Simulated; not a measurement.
# NaLaO2, PBE with spin-orbit coupling: a self-consistent calculation at fixed positions

Program: an electronic-structure code (development build), plane waves with its own PAW datasets. The cell is a known structure type with other elements put in, then strained and with its atoms displaced. It was generated, and needn't be a real material.

## Input

Lengths are in Å, energies in eV and positions fractional. Keys for the starting density, mixing and convergence are left out.

```yaml
crystal:
  lattice:
    - [1.798605, 3.092813, 0.01177]
    - [-1.789133, 3.087345, 0.006581]
    - [-1.783809, 1.044606, 5.851059]
  atoms:
    - { symbol: Na, position: [0.469565, 0.94487, 0.553122] }
    - { symbol: La, position: [0.024242, 0.006007, 0.039372] }
    - { symbol: O, position: [0.26906, 0.429492, 0.77511] }
    - { symbol: O, position: [0.689656, 0.480554, 0.219093] }
kpoints:
  mp_grid: { grid: [6, 6, 3], shift: [0.5, 0.0, 0.0] }
magnetization:
  noncollinear: true
  spin_orbit: true
scf:
  occupations: { method: fermi_dirac }
hamiltonian:
  pseudopotentials: { kind: paw_fr }
  xc: pbe
basis:
  ecutwfc: 420
```

## Result

- Free energy: -8881.6224 eV per cell, -2220.4056 eV per atom (its zero depends on the PAW datasets)
- Energy extrapolated to zero smearing: -8881.6224 eV per cell
- Valence electrons: 32
- k-points at the start of the run: 54
- Spin: spinor wavefunctions, with every site's spin moment under 0.01 μB

Electrons near each atom are the smooth valence density's integral over a sphere (radii in Å: Na 1.40, La 1.40, O 0.95). The spheres may overlap, only waves up to 11 Å⁻¹ are summed, and the values aren't ionic charges.

| Atom | Electrons |
|---|---|
| Na 1 | 8.33 |
| La 2 | 8.51 |
| O 3 | 5.61 |
| O 4 | 5.73 |

Long-wave Fourier components of the smooth valence density, as its integral over the cell times exp(-iG·r), in electrons:

| h k l | d, Å | Re | Im |
|---|---|---|---|
| 0 0 1 | 5.851 | 2.25 | 0.80 |
| 1 0 0 | 3.062 | -4.70 | -2.22 |
| 0 1 1 | 3.052 | -2.79 | -1.31 |
| 1 1 0 | 3.040 | -0.86 | -3.89 |
| 0 0 2 | 2.925 | 0.21 | -6.30 |
| 1 0 -1 | 2.924 | 0.67 | 2.69 |
| 0 1 0 | 2.921 | 1.57 | -0.39 |
| 1 1 1 | 2.920 | 2.11 | -3.97 |
| 1 0 1 | 2.542 | 16.1 | -0.97 |
| 0 1 2 | 2.532 | 15.9 | -0.99 |
| 1 1 -1 | 2.519 | 14.2 | 7.99 |
| 1 1 2 | 2.326 | -6.83 | -2.09 |
| 0 1 -1 | 2.322 | -4.59 | -3.87 |
| 1 0 -2 | 2.320 | -2.40 | -3.76 |

This state isn't known to be the ground state.
